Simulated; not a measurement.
# ZrCs2I6, r2SCAN: a self-consistent calculation at fixed positions

Program: an electronic-structure code (development build), plane waves with its own PAW datasets. The cell is a known structure type with other elements put in, at an estimated volume. It was generated, and needn't be a real material.

## Input

Lengths are in Å, energies in eV and positions fractional. Keys for the starting density, mixing and convergence are left out.

```yaml
crystal:
  lattice:
    - [0.0, 5.860456, 5.860456]
    - [5.860456, 0.0, 5.860456]
    - [5.860456, 5.860456, 0.0]
  atoms:
    - { symbol: Zr, position: [0.0, 0.0, 0.0] }
    - { symbol: Cs, position: [0.25, 0.25, 0.25] }
    - { symbol: Cs, position: [0.75, 0.75, 0.75] }
    - { symbol: I, position: [0.765, 0.235, 0.235] }
    - { symbol: I, position: [0.235, 0.765, 0.235] }
    - { symbol: I, position: [0.235, 0.765, 0.765] }
    - { symbol: I, position: [0.765, 0.235, 0.765] }
    - { symbol: I, position: [0.235, 0.235, 0.765] }
    - { symbol: I, position: [0.765, 0.765, 0.235] }
kpoints:
  mp_grid: { grid: [3, 3, 3], shift: [0.0, 0.0, 0.0] }
magnetization:
  spin_polarized: false
scf:
  occupations: { method: fermi_dirac }
  lower_state_search: "off"
hamiltonian:
  pseudopotentials: { kind: paw }
  xc: r2scan
basis:
  ecutwfc: 500
```

## Result

- Free energy: -60747.8795 eV per cell, -6749.7644 eV per atom (its zero depends on the PAW datasets)
- Energy extrapolated to zero smearing: -60747.8795 eV per cell
- Valence electrons: 132
- k-points at the start of the run: 4
- Spin: not polarised

Electrons near each atom are the smooth valence density's integral over a sphere (radii in Å: Zr 1.40, Cs 1.40, I 1.40). The spheres may overlap, only waves up to 11 Å⁻¹ are summed, and the values aren't ionic charges.

| Atom | Electrons |
|---|---|
| Zr 1 | 9.99 |
| Cs 2 | 6.67 |
| Cs 3 | 6.67 |
| I 4 | 15.17 |
| I 5 | 15.17 |
| I 6 | 15.17 |
| I 7 | 15.17 |
| I 8 | 15.17 |
| I 9 | 15.17 |

Long-wave Fourier components of the smooth valence density, as its integral over the cell times exp(-iG·r), in electrons:

| h k l | d, Å | Re | Im |
|---|---|---|---|
| 0 0 1 | 6.767 | 18.6 | 0.00 |
| 0 1 0 | 6.767 | 18.6 | 0.00 |
| 1 0 0 | 6.767 | 18.6 | 0.00 |
| 1 1 1 | 6.767 | 18.6 | 0.00 |
| 0 1 1 | 5.861 | 26.4 | 0.00 |
| 1 0 1 | 5.861 | 26.4 | 0.00 |
| 1 1 0 | 5.861 | 26.4 | 0.00 |
| 0 1 -1 | 4.144 | -7.12 | 0.00 |
| 1 0 -1 | 4.144 | -7.12 | 0.00 |
| 1 1 2 | 4.144 | -7.12 | 0.00 |
| 1 2 1 | 4.144 | -7.12 | 0.00 |
| 1 -1 0 | 4.144 | -7.12 | 0.00 |
| 2 1 1 | 4.144 | -7.12 | 0.00 |
| 0 1 2 | 3.534 | 4.74 | 0.00 |

This state isn't known to be the ground state.
